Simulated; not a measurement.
# Cu4La4Mg2, PBE: a self-consistent calculation at fixed positions

Program: an electronic-structure code (development build), plane waves with its own PAW datasets. The cell is a known structure type with other elements put in, at an estimated volume. It was generated, and needn't be a real material.

## Input

Lengths are in Å, energies in eV and positions fractional. Keys for the starting density, mixing and convergence are left out.

```yaml
crystal:
  lattice:
    - [8.027232, 0.0, 0.0]
    - [0.0, 8.027232, 0.0]
    - [0.0, 0.0, 3.960913]
  atoms:
    - { symbol: Cu, position: [0.3783, 0.8783, 0.0] }
    - { symbol: Cu, position: [0.1217, 0.3783, 0.0] }
    - { symbol: Cu, position: [0.6217, 0.1217, 0.0] }
    - { symbol: Cu, position: [0.8783, 0.6217, 0.0] }
    - { symbol: La, position: [0.17225, 0.67225, 0.5] }
    - { symbol: La, position: [0.32775, 0.17225, 0.5] }
    - { symbol: La, position: [0.82775, 0.32775, 0.5] }
    - { symbol: La, position: [0.67225, 0.82775, 0.5] }
    - { symbol: Mg, position: [0.0, 0.0, 0.0] }
    - { symbol: Mg, position: [0.5, 0.5, 0.0] }
kpoints:
  mp_grid: { grid: [3, 3, 5], shift: [0.0, 0.0, 0.0] }
magnetization:
  spin_polarized: false
scf:
  occupations: { method: fermi_dirac }
  lower_state_search: "off"
hamiltonian:
  pseudopotentials: { kind: paw }
  xc: pbe
basis:
  ecutwfc: 420
```

## Result

- Free energy: -55350.7916 eV per cell, -5535.0792 eV per atom (its zero depends on the PAW datasets)
- Energy extrapolated to zero smearing: -55350.6382 eV per cell
- Valence electrons: 140
- k-points at the start of the run: 9
- Spin: not polarised

Electrons near each atom are the smooth valence density's integral over a sphere (radii in Å: Cu 1.40, La 1.40, Mg 1.40). The spheres may overlap, only waves up to 11 Å⁻¹ are summed, and the values aren't ionic charges.

| Atom | Electrons |
|---|---|
| Cu 1 | 18.43 |
| Cu 2 | 18.43 |
| Cu 3 | 18.43 |
| Cu 4 | 18.43 |
| La 5 | 8.24 |
| La 6 | 8.24 |
| La 7 | 8.24 |
| La 8 | 8.24 |
| Mg 9 | 8.86 |
| Mg 10 | 8.86 |

Long-wave Fourier components of the smooth valence density, as its integral over the cell times exp(-iG·r), in electrons:

| h k l | d, Å | Re | Im |
|---|---|---|---|
| 1 1 0 | 5.676 | -25.8 | 0.00 |
| 1 -1 0 | 5.676 | -25.8 | 0.00 |
| 0 2 0 | 4.014 | 5.36 | 0.00 |
| 2 0 0 | 4.014 | 5.36 | 0.00 |
| 0 0 1 | 3.961 | 57.2 | 0.00 |
| 1 2 0 | 3.590 | 28.2 | 0.00 |
| 1 -2 0 | 3.590 | -28.2 | 0.00 |
| 2 1 0 | 3.590 | -28.2 | 0.00 |
| 2 -1 0 | 3.590 | 28.2 | 0.00 |
| 1 1 1 | 3.248 | -12.7 | 0.00 |
| 1 1 -1 | 3.248 | -12.7 | 0.00 |
| 1 -1 1 | 3.248 | -12.7 | 0.00 |
| 1 -1 -1 | 3.248 | -12.7 | 0.00 |
| 2 2 0 | 2.838 | 18.3 | 0.00 |

This state isn't known to be the ground state.
